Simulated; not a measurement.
# Se4Na4K4, r2SCAN with spin-orbit coupling: a self-consistent calculation at fixed positions

Program: an electronic-structure code (development build), plane waves with its own PAW datasets. The cell matches entry 7222980 of the Crystallography Open Database, at 1.019 times its volume per atom.

## Input

Lengths are in Å, energies in eV and positions fractional. Keys for the starting density, mixing and convergence are left out.

```yaml
crystal:
  lattice:
    - [8.113966, 0.0, 0.0]
    - [0.0, 4.847448, 0.0]
    - [0.0, 0.0, 8.705683]
  atoms:
    - { symbol: Se, position: [0.2214, 0.25, 0.3956] }
    - { symbol: Se, position: [0.2786, 0.75, 0.8956] }
    - { symbol: Se, position: [0.7214, 0.25, 0.1044] }
    - { symbol: Se, position: [0.7786, 0.75, 0.6044] }
    - { symbol: Na, position: [0.353, 0.25, 0.0757] }
    - { symbol: Na, position: [0.147, 0.75, 0.5757] }
    - { symbol: Na, position: [0.853, 0.25, 0.4243] }
    - { symbol: Na, position: [0.647, 0.75, 0.9243] }
    - { symbol: K, position: [0.4867, 0.25, 0.6847] }
    - { symbol: K, position: [0.0133, 0.75, 0.1847] }
    - { symbol: K, position: [0.9867, 0.25, 0.8153] }
    - { symbol: K, position: [0.5133, 0.75, 0.3153] }
kpoints:
  mp_grid: { grid: [3, 4, 2], shift: [0.0, 0.5, 0.0] }
magnetization:
  noncollinear: true
  spin_orbit: true
scf:
  occupations: { method: fermi_dirac }
hamiltonian:
  pseudopotentials: { kind: paw_fr }
  xc: r2scan
basis:
  ecutwfc: 500
```

## Result

- Free energy: -34037.2286 eV per cell, -2836.4357 eV per atom (its zero depends on the PAW datasets)
- Energy extrapolated to zero smearing: -34037.2286 eV per cell
- Valence electrons: 136
- k-points at the start of the run: 8
- Spin: spinor wavefunctions, with every site's spin moment under 0.01 μB

Electrons near each atom are the smooth valence density's integral over a sphere (radii in Å: Se 1.40, Na 1.40, K 1.40). The spheres may overlap, only waves up to 11 Å⁻¹ are summed, and the values aren't ionic charges.

| Atom | Electrons |
|---|---|
| Se 1 | 15.04 |
| Se 2 | 15.04 |
| Se 3 | 15.04 |
| Se 4 | 15.04 |
| Na 5 | 8.26 |
| Na 6 | 8.26 |
| Na 7 | 8.26 |
| Na 8 | 8.26 |
| K 9 | 7.83 |
| K 10 | 7.83 |
| K 11 | 7.83 |
| K 12 | 7.83 |

Long-wave Fourier components of the smooth valence density, as the integral over the cell of the density times exp(-iG·r), in electrons:

| h k l | d, Å | Re | Im |
|---|---|---|---|
| 1 0 1 | 5.936 | -13.8 | 0.00 |
| 1 0 -1 | 5.936 | -13.8 | 0.00 |
| 0 0 2 | 4.353 | 13.4 | 0.00 |
| 0 1 1 | 4.235 | -22.4 | 0.00 |
| 0 1 -1 | 4.235 | 22.4 | 0.00 |
| 2 0 0 | 4.057 | -32.0 | 0.00 |
| 1 0 2 | 3.836 | 27.9 | 0.00 |
| 1 0 -2 | 3.836 | -27.9 | 0.00 |
| 1 1 1 | 3.755 | 19.4 | 0.00 |
| 1 1 -1 | 3.755 | 19.4 | 0.00 |
| 1 -1 1 | 3.755 | -19.4 | 0.00 |
| 1 -1 -1 | 3.755 | -19.4 | 0.00 |
| 2 0 1 | 3.677 | -1.65 | 0.00 |
| 2 0 -1 | 3.677 | 1.65 | 0.00 |

This state isn't known to be the ground state.
